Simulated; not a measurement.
# Ru4Zr2, a composed functional: a self-consistent calculation at fixed positions

Program: an electronic-structure code (development build), plane waves with its own PAW datasets. The cell is a known structure type with other elements put in, then strained and with its atoms displaced. It was generated, and needn't be a real material.

## Input

Lengths are in Å, energies in eV and positions fractional. Keys for the starting density, mixing and convergence are left out.

```yaml
crystal:
  lattice:
    - [-0.005447, 3.714783, 3.508606]
    - [3.473306, 0.011338, 3.491821]
    - [3.548438, 3.77313, -0.063794]
  atoms:
    - { symbol: Ru, position: [0.647143, 0.626726, 0.642056] }
    - { symbol: Ru, position: [0.159409, 0.616989, 0.618593] }
    - { symbol: Ru, position: [0.634267, 0.67142, 0.074557] }
    - { symbol: Ru, position: [0.650199, 0.112888, 0.640016] }
    - { symbol: Zr, position: [0.019879, 0.982029, 0.008727] }
    - { symbol: Zr, position: [0.229679, 0.25998, 0.274434] }
kpoints:
  mp_grid: { grid: [4, 5, 4], shift: [0.0, 0.0, 0.5] }
magnetization:
  spin_polarized: false
scf:
  occupations: { method: fermi_dirac }
  lower_state_search: "off"
hamiltonian:
  pseudopotentials: { kind: paw }
  xc: { exchange: r2scan, correlation: pbesol }
basis:
  ecutwfc: 500
```

## Result

- Free energy: -31998.0020 eV per cell, -5333.0003 eV per atom (its zero depends on the PAW datasets)
- Energy extrapolated to zero smearing: -31997.9198 eV per cell
- Valence electrons: 88
- k-points at the start of the run: 40
- Spin: not polarised

Electrons near each atom are the smooth valence density's integral over a sphere (radii in Å: Ru 1.40, Zr 1.40). The spheres may overlap, only waves up to 11 Å⁻¹ are summed, and the values aren't ionic charges.

| Atom | Electrons |
|---|---|
| Ru 1 | 15.77 |
| Ru 2 | 15.65 |
| Ru 3 | 15.82 |
| Ru 4 | 15.80 |
| Zr 5 | 10.16 |
| Zr 6 | 10.15 |

Long-wave Fourier components of the smooth valence density, as its integral over the cell times exp(-iG·r), in electrons:

| h k l | d, Å | Re | Im |
|---|---|---|---|
| 0 0 1 | 4.222 | -6.74 | 13.3 |
| 1 0 0 | 4.135 | -6.96 | 9.42 |
| 1 1 1 | 4.121 | -9.22 | -9.10 |
| 0 1 0 | 4.104 | -6.56 | 12.5 |
| 1 0 1 | 3.737 | -6.72 | -0.96 |
| 1 1 0 | 3.531 | -2.70 | 0.06 |
| 0 1 1 | 3.512 | -0.23 | 2.03 |
| 1 1 2 | 2.584 | 9.98 | -4.07 |
| 0 1 -1 | 2.583 | 11.1 | 5.53 |
| 2 1 1 | 2.551 | 9.96 | 1.81 |
| 1 -1 0 | 2.536 | 9.35 | 4.70 |
| 1 0 -1 | 2.519 | 9.87 | 5.27 |
| 1 2 1 | 2.462 | 8.73 | -0.67 |
| 1 0 2 | 2.254 | 13.0 | 11.5 |

This state isn't known to be the ground state.
